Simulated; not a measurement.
# KTb2F7Cl, r2SCAN: a self-consistent calculation at fixed positions

Program: an electronic-structure code (development build), plane waves with its own PAW datasets. The cell is a crystal's, with a point defect. It was generated, and needn't be a real material.

## Input

Lengths are in Å, energies in eV and positions fractional. Keys for the starting density, mixing and convergence are left out.

```yaml
crystal:
  lattice:
    - [6.976744, 0.005497, 0.004515]
    - [0.003551, 4.581553, -0.036719]
    - [-3.004355, -0.052757, 6.233529]
  atoms:
    - { symbol: K, position: [0.499687, 0.493996, 0.996127] }
    - { symbol: Tb, position: [0.191221, 0.996755, 0.308585] }
    - { symbol: Tb, position: [0.812065, 0.001898, 0.694615] }
    - { symbol: F, position: [0.544741, 0.002639, 0.326973] }
    - { symbol: F, position: [0.452542, 0.004323, 0.667648] }
    - { symbol: F, position: [0.175974, 0.000844, 0.958668] }
    - { symbol: F, position: [0.835182, 0.999872, 0.048994] }
    - { symbol: F, position: [0.213688, 0.500713, 0.29107] }
    - { symbol: F, position: [0.786084, 0.496431, 0.707866] }
    - { symbol: F, position: [0.000445, 0.890895, 0.500715] }
    - { symbol: Cl, position: [0.974098, 0.597041, 0.514464] }
kpoints:
  mp_grid: { grid: [3, 4, 3], shift: [0.5, 0.5, 0.0] }
magnetization:
  spin_polarized: false
scf:
  occupations: { method: fermi_dirac }
  lower_state_search: standard
hamiltonian:
  pseudopotentials: { kind: paw }
  xc: r2scan
basis:
  ecutwfc: 500
```

## Result

- Free energy: -28207.9936 eV per cell, -2564.3631 eV per atom (its zero depends on the PAW datasets)
- Energy extrapolated to zero smearing: -28207.8472 eV per cell
- Valence electrons: 103
- k-points at the start of the run: 18
- Spin: not polarised

Electrons near each atom are the smooth valence density's integral over a sphere (radii in Å: K 1.40, Tb 1.40, F 0.96, Cl 1.28). The spheres may overlap, only waves up to 11 Å⁻¹ are summed, and the values aren't ionic charges.

| Atom | Electrons |
|---|---|
| K 1 | 7.77 |
| Tb 2 | 16.71 |
| Tb 3 | 16.73 |
| F 4 | 6.71 |
| F 5 | 6.72 |
| F 6 | 6.72 |
| F 7 | 6.72 |
| F 8 | 6.74 |
| F 9 | 6.76 |
| F 10 | 7.19 |
| Cl 11 | 8.00 |

Long-wave Fourier components of the smooth valence density, as its integral over the cell times exp(-iG·r), in electrons:

| h k l | d, Å | Re | Im |
|---|---|---|---|
| 1 0 0 | 6.287 | 13.3 | 0.47 |
| 0 0 1 | 6.235 | -13.2 | 0.42 |
| 1 0 -1 | 5.882 | 21.9 | -1.40 |
| 0 1 0 | 4.581 | 36.2 | 6.27 |
| 0 1 -1 | 3.720 | -7.46 | -5.58 |
| 1 -1 0 | 3.712 | 7.98 | -7.61 |
| 1 0 1 | 3.697 | -37.3 | -0.22 |
| 1 1 0 | 3.693 | 8.14 | 5.61 |
| 0 1 1 | 3.664 | -6.67 | -6.95 |
| 1 1 -1 | 3.632 | 19.0 | -5.14 |
| 1 -1 -1 | 3.597 | 18.1 | 6.49 |
| 2 0 -1 | 3.478 | 19.2 | -1.59 |
| 1 0 -2 | 3.451 | -18.9 | 1.24 |
| 2 0 0 | 3.143 | -10.1 | 2.07 |

This state isn't known to be the ground state.
